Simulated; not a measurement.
# NSCl6Sb, r2SCAN0: a self-consistent calculation at fixed positions

Program: an electronic-structure code (development build), plane waves with its own PAW datasets. The cell is a crystal's, with a point defect. It was generated, and needn't be a real material.

## Input

Lengths are in Å, energies in eV and positions fractional. Keys for the starting density, mixing and convergence are left out.

```yaml
crystal:
  lattice:
    - [-0.011236, 0.039291, 6.859584]
    - [4.439251, -3.836278, 3.40024]
    - [4.443341, 3.827946, -3.415019]
  atoms:
    - { symbol: "N", position: [0.003571, 0.505224, 0.497363] }
    - { symbol: S, position: [0.814024, 0.679329, 0.3185] }
    - { symbol: Cl, position: [0.286918, 0.710939, 0.292963] }
    - { symbol: Cl, position: [0.703116, 0.291538, 0.699571] }
    - { symbol: Sb, position: [0.994142, 0.004424, 0.00038] }
    - { symbol: Cl, position: [0.234772, 0.186886, 0.174571] }
    - { symbol: Cl, position: [0.240041, 0.825037, 0.828057] }
    - { symbol: Cl, position: [0.759877, 0.173971, 0.176941] }
    - { symbol: Cl, position: [0.770678, 0.817168, 0.827763] }
kpoints:
  mp_grid: { grid: [2, 2, 2], shift: [0, 0, 0] }
magnetization:
  spin_polarized: false
scf:
  occupations: { method: fermi_dirac }
hamiltonian:
  pseudopotentials: { kind: paw }
  xc: r2scan0
total_charge: -1
basis:
  ecutwfc: 500
```

## Result

The hybrid ran on the mesh above. Its free energy and density were then corrected to a 4×3×3 mesh, by adding the change that an r2SCAN run showed between the two meshes.

- Free energy: -14287.6765 eV per cell, -1587.5196 eV per atom (its zero depends on the PAW datasets)
- Valence electrons: 69
- k-points at the start of the run: 8
- Spin: not polarised

Electrons near each atom are the smooth valence density's integral over a sphere (radii in Å: N 1.02, S 1.32, Cl 1.28, Sb 1.40). The spheres may overlap, only waves up to 11 Å⁻¹ are summed, and the values aren't ionic charges.

| Atom | Electrons |
|---|---|
| N 1 | 5.20 |
| S 2 | 6.39 |
| Cl 3 | 6.36 |
| Cl 4 | 6.34 |
| Sb 5 | 13.71 |
| Cl 6 | 6.33 |
| Cl 7 | 6.34 |
| Cl 8 | 6.36 |
| Cl 9 | 6.37 |

Long-wave Fourier components of the smooth valence density, as its integral over the cell times exp(-iG·r), in electrons:

| h k l | d, Å | Re | Im |
|---|---|---|---|
| 0 1 0 | 5.825 | 13.0 | 3.92 |
| 0 0 1 | 5.814 | 13.3 | -4.43 |
| 1 0 -1 | 5.438 | 15.3 | 0.35 |
| 1 1 0 | 5.420 | 15.0 | 0.77 |
| 1 0 0 | 5.152 | 17.1 | 4.07 |
| 1 1 -1 | 5.094 | 16.3 | -3.92 |
| 0 1 1 | 4.441 | 17.2 | 0.02 |
| 0 1 -1 | 3.852 | 22.3 | -2.61 |
| 2 1 -1 | 3.430 | 7.81 | 0.74 |
| 1 -1 -1 | 3.370 | 11.3 | 3.19 |
| 1 1 1 | 3.358 | 11.2 | 2.71 |
| 1 0 -2 | 3.350 | 11.0 | -2.60 |
| 1 2 0 | 3.345 | 12.2 | -2.76 |
| 1 -1 0 | 3.158 | 1.36 | -1.67 |

This state isn't known to be the ground state.
